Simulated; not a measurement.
# KVF6Cs2, a composed functional: a self-consistent calculation at fixed positions

Program: an electronic-structure code (development build), plane waves with its own PAW datasets. The cell is a known structure type with other elements put in, at an estimated volume. It was generated, and needn't be a real material.

## Input

Lengths are in Å, energies in eV and positions fractional. Keys for the starting density, mixing and convergence are left out.

```yaml
crystal:
  lattice:
    - [0.0, 4.5126713, 4.5126713]
    - [4.5126713, 0.0, 4.5126713]
    - [4.5126713, 4.5126713, 0.0]
  atoms:
    - { symbol: K, position: [0.5, 0.5, 0.5] }
    - { symbol: V, position: [0.0, 0.0, 0.0] }
    - { symbol: F, position: [0.785, 0.215, 0.215] }
    - { symbol: F, position: [0.215, 0.785, 0.215] }
    - { symbol: F, position: [0.215, 0.785, 0.785] }
    - { symbol: F, position: [0.785, 0.215, 0.785] }
    - { symbol: F, position: [0.215, 0.215, 0.785] }
    - { symbol: F, position: [0.785, 0.785, 0.215] }
    - { symbol: Cs, position: [0.25, 0.25, 0.25] }
    - { symbol: Cs, position: [0.75, 0.75, 0.75] }
kpoints:
  mp_grid: { grid: [4, 4, 4], shift: [0.0, 0.0, 0.0] }
magnetization:
  spin_polarized: false
scf:
  occupations: { method: fermi_dirac }
  lower_state_search: "off"
hamiltonian:
  pseudopotentials: { kind: paw }
  xc: { exchange: r2scan, correlation: pbe }
basis:
  ecutwfc: 500
```

## Result

- Free energy: -20702.1422 eV per cell, -2070.2142 eV per atom (its zero depends on the PAW datasets)
- Energy extrapolated to zero smearing: -20701.9529 eV per cell
- Valence electrons: 82
- k-points at the start of the run: 8
- Spin: not polarised

Electrons near each atom are the smooth valence density's integral over a sphere (radii in Å: K 1.40, V 1.40, F 0.96, Cs 1.40). The spheres may overlap, only waves up to 11 Å⁻¹ are summed, and the values aren't ionic charges.

| Atom | Electrons |
|---|---|
| K 1 | 7.90 |
| V 2 | 12.95 |
| F 3 | 6.77 |
| F 4 | 6.77 |
| F 5 | 6.77 |
| F 6 | 6.77 |
| F 7 | 6.77 |
| F 8 | 6.77 |
| Cs 9 | 6.70 |
| Cs 10 | 6.70 |

Long-wave Fourier components of the smooth valence density, as its integral over the cell times exp(-iG·r), in electrons:

| h k l | d, Å | Re | Im |
|---|---|---|---|
| 0 0 1 | 5.211 | 12.2 | 0.00 |
| 0 1 0 | 5.211 | 12.2 | 0.00 |
| 1 0 0 | 5.211 | 12.2 | 0.00 |
| 1 1 1 | 5.211 | 12.2 | 0.00 |
| 0 1 1 | 4.513 | 20.3 | 0.00 |
| 1 0 1 | 4.513 | 20.3 | 0.00 |
| 1 1 0 | 4.513 | 20.3 | 0.00 |
| 0 1 -1 | 3.191 | 11.3 | 0.00 |
| 1 0 -1 | 3.191 | 11.3 | 0.00 |
| 1 1 2 | 3.191 | 11.3 | 0.00 |
| 1 2 1 | 3.191 | 11.3 | 0.00 |
| 1 -1 0 | 3.191 | 11.3 | 0.00 |
| 2 1 1 | 3.191 | 11.3 | 0.00 |
| 0 1 2 | 2.721 | 1.17 | 0.00 |

This state isn't known to be the ground state.
